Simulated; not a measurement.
# Br4Rb2I2Pd, a composed functional: a self-consistent calculation at fixed positions

Program: an electronic-structure code (development build), plane waves with its own PAW datasets. The cell is strained, with displaced atoms. It was generated, and needn't be a real material.

## Input

Lengths are in Å, energies in eV and positions fractional. Keys for the starting density, mixing and convergence are left out.

```yaml
crystal:
  lattice:
    - [-4.214293, 4.094092, 4.20548]
    - [4.109404, -4.181951, 4.189607]
    - [4.240587, 4.208246, -4.28737]
  atoms:
    - { symbol: Br, position: [0.202548, 0.212479, 0.402012] }
    - { symbol: Br, position: [0.204232, 0.779409, 0.993301] }
    - { symbol: Br, position: [0.825719, 0.763911, 0.59721] }
    - { symbol: Br, position: [0.839659, 0.227682, 0.032174] }
    - { symbol: Rb, position: [0.279451, 0.763403, 0.530299] }
    - { symbol: Rb, position: [0.74219, 0.234628, 0.496652] }
    - { symbol: I, position: [0.302016, 0.322936, 0.006585] }
    - { symbol: I, position: [0.675052, 0.694322, 0.041622] }
    - { symbol: Pd, position: [0.953084, 0.986079, 0.98776] }
kpoints:
  mp_grid: { grid: [2, 2, 2], shift: [0, 0, 0] }
magnetization:
  spin_polarized: false
scf:
  occupations: { method: cold, width: 0.0152 }
hamiltonian:
  pseudopotentials: { kind: paw }
  xc:
    exchange: hjs_pbesol
    correlation: pbesol
    exx: { coeff: 0.333, omega: 0.228 }
basis:
  ecutwfc: 420
```

## Result

The hybrid ran on the mesh above. Its free energy and density were then corrected to a 3×3×3 mesh, by adding the change that a PBEsol run showed between the two meshes.

- Free energy: -39379.8124 eV per cell, -4375.5347 eV per atom (its zero depends on the PAW datasets)
- Valence electrons: 98
- k-points at the start of the run: 8
- Spin: not polarised

Electrons near each atom are the smooth valence density's integral over a sphere (radii in Å: Br 1.40, Rb 1.40, I 1.40, Pd 1.40). The spheres may overlap, only waves up to 11 Å⁻¹ are summed, and the values aren't ionic charges.

| Atom | Electrons |
|---|---|
| Br 1 | 6.12 |
| Br 2 | 6.06 |
| Br 3 | 6.17 |
| Br 4 | 6.43 |
| Rb 5 | 7.44 |
| Rb 6 | 7.44 |
| I 7 | 15.02 |
| I 8 | 15.07 |
| Pd 9 | 17.71 |

Long-wave Fourier components of the smooth valence density, as its integral over the cell times exp(-iG·r), in electrons:

| h k l | d, Å | Re | Im |
|---|---|---|---|
| 1 0 -1 | 5.991 | 7.61 | -0.26 |
| 0 1 -1 | 5.962 | 9.82 | -0.60 |
| 0 0 1 | 5.904 | 32.5 | -2.88 |
| 1 -1 0 | 5.869 | 31.9 | 7.23 |
| 0 1 0 | 5.848 | 9.15 | 2.18 |
| 1 0 0 | 5.843 | 11.0 | 2.81 |
| 1 1 -1 | 4.196 | 4.20 | 0.52 |
| 1 -1 -1 | 4.174 | 33.2 | 10.4 |
| 1 -1 1 | 4.151 | 37.0 | 3.74 |
| 1 1 -2 | 3.472 | 12.5 | 0.32 |
| 1 0 -2 | 3.454 | -2.65 | -2.27 |
| 0 1 -2 | 3.442 | -4.69 | -4.30 |
| 2 0 -1 | 3.418 | 8.98 | 1.49 |
| 2 -1 -1 | 3.417 | -4.44 | 2.53 |

This state isn't known to be the ground state.
